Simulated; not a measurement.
# K2O4Pr2, PBE: a self-consistent calculation at fixed positions

Program: an electronic-structure code (development build), plane waves with its own PAW datasets. The cell is disordered. It was generated, and needn't be a real material.

## Input

Lengths are in Å, energies in eV and positions fractional. Keys for the starting density, mixing and convergence are left out.

```yaml
crystal:
  lattice:
    - [4.886956, 0.67239, -0.498777]
    - [0.484476, 5.618341, 0.014866]
    - [0.239923, -0.196204, 5.449166]
  atoms:
    - { symbol: K, position: [0.413134, 0.696531, 0.49287] }
    - { symbol: K, position: [0.495643, 0.274333, 0.079277] }
    - { symbol: O, position: [0.263518, 0.151927, 0.426766] }
    - { symbol: O, position: [0.089844, 0.999504, 0.993777] }
    - { symbol: O, position: [0.197671, 0.281346, 0.701661] }
    - { symbol: O, position: [0.50668, 0.886893, 0.878838] }
    - { symbol: Pr, position: [0.902666, 0.651498, 0.113288] }
    - { symbol: Pr, position: [0.824083, 0.068197, 0.593527] }
kpoints:
  mp_grid: { grid: [4, 3, 4], shift: [0.5, 0.0, 0.0] }
magnetization:
  spin_polarized: false
scf:
  occupations: { method: fermi_dirac }
  lower_state_search: "off"
hamiltonian:
  pseudopotentials: { kind: paw }
  xc: pbe
basis:
  ecutwfc: 420
```

## Result

- Free energy: -19209.3921 eV per cell, -2401.1740 eV per atom (its zero depends on the PAW datasets)
- Energy extrapolated to zero smearing: -19208.8825 eV per cell
- Valence electrons: 68
- k-points at the start of the run: 24
- Spin: not polarised

Electrons near each atom are the smooth valence density's integral over a sphere (radii in Å: K 1.40, O 0.95, Pr 1.40). The spheres may overlap, only waves up to 11 Å⁻¹ are summed, and the values aren't ionic charges.

| Atom | Electrons |
|---|---|
| K 1 | 8.01 |
| K 2 | 8.05 |
| O 3 | 5.49 |
| O 4 | 5.46 |
| O 5 | 5.47 |
| O 6 | 5.52 |
| Pr 7 | 10.50 |
| Pr 8 | 10.44 |

Long-wave Fourier components of the smooth valence density, as its integral over the cell times exp(-iG·r), in electrons:

| h k l | d, Å | Re | Im |
|---|---|---|---|
| 0 1 0 | 5.501 | 11.9 | -2.62 |
| 0 0 1 | 5.447 | 1.48 | 2.26 |
| 1 0 0 | 4.829 | -0.85 | -3.68 |
| 1 1 0 | 4.100 | -5.03 | 0.58 |
| 0 1 -1 | 3.902 | -5.80 | -4.01 |
| 0 1 1 | 3.839 | 1.62 | 11.4 |
| 1 0 -1 | 3.720 | 0.93 | 4.67 |
| 1 0 1 | 3.515 | 3.13 | 3.26 |
| 1 1 -1 | 3.375 | -9.50 | 2.97 |
| 1 -1 0 | 3.291 | 8.29 | 0.02 |
| 1 1 1 | 3.184 | -2.31 | 4.90 |
| 1 -1 -1 | 2.853 | 12.8 | -15.2 |
| 1 -1 1 | 2.781 | -14.4 | -15.3 |
| 0 2 0 | 2.751 | -6.77 | -7.96 |

This state isn't known to be the ground state.
